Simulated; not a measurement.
# Ni2, PBE: a self-consistent calculation at fixed positions

Program: an electronic-structure code (development build), plane waves with its own PAW datasets. The system is an isolated atom, molecule or cluster in a periodic box.

## Input

Lengths are in Å, energies in eV and positions fractional. Keys for the starting density, mixing and convergence are left out.

```yaml
crystal:
  lattice:
    - [8.712417, 0.0, 0.0]
    - [0.0, 9.930893, 0.0]
    - [0.0, 0.0, 10.255608]
  atoms:
    - { symbol: Ni, position: [0.760699, 0.473861, 0.173525] }
    - { symbol: Ni, position: [0.013676, 0.570942, 0.108063] }
kpoints:
  mp_grid: { grid: [1, 1, 1], shift: [0.0, 0.0, 0.0] }
magnetization:
  spin_polarized: false
scf:
  occupations: { method: fermi_dirac }
  lower_state_search: "off"
hamiltonian:
  pseudopotentials: { kind: paw }
  xc: pbe
basis:
  ecutwfc: 420
```

## Result

- Free energy: -11671.9576 eV per cell, -5835.9788 eV per atom (its zero depends on the PAW datasets)
- Energy extrapolated to zero smearing: -11671.6854 eV per cell
- Valence electrons: 36
- k-points at the start of the run: 1
- Spin: not polarised

Electrons near each atom are the smooth valence density's integral over a sphere (radii in Å: Ni 1.38). The spheres may overlap, only waves up to 11 Å⁻¹ are summed, and the values aren't ionic charges.

| Atom | Electrons |
|---|---|
| Ni 1 | 16.92 |
| Ni 2 | 16.92 |

Long-wave Fourier components of the smooth valence density, as its integral over the cell times exp(-iG·r), in electrons:

| h k l | d, Å | Re | Im |
|---|---|---|---|
| 0 0 1 | 10.256 | 21.7 | -26.4 |
| 0 1 0 | 9.931 | -32.9 | 4.67 |
| 1 0 0 | 8.712 | 18.5 | 15.9 |
| 0 1 1 | 7.134 | -17.5 | 28.8 |
| 0 1 -1 | 7.134 | -21.8 | -20.1 |
| 1 0 1 | 6.640 | 27.6 | -4.90 |
| 1 0 -1 | 6.640 | -0.42 | 18.4 |
| 1 1 0 | 6.549 | -13.1 | -8.37 |
| 1 -1 0 | 6.549 | -19.6 | -22.3 |
| 1 1 1 | 5.520 | -19.6 | 6.43 |
| 1 1 -1 | 5.520 | -1.05 | -8.89 |
| 1 -1 1 | 5.520 | -31.3 | 1.10 |
| 1 -1 -1 | 5.520 | 4.10 | -24.8 |
| 0 0 2 | 5.128 | -5.82 | -28.9 |

This state isn't known to be the ground state.
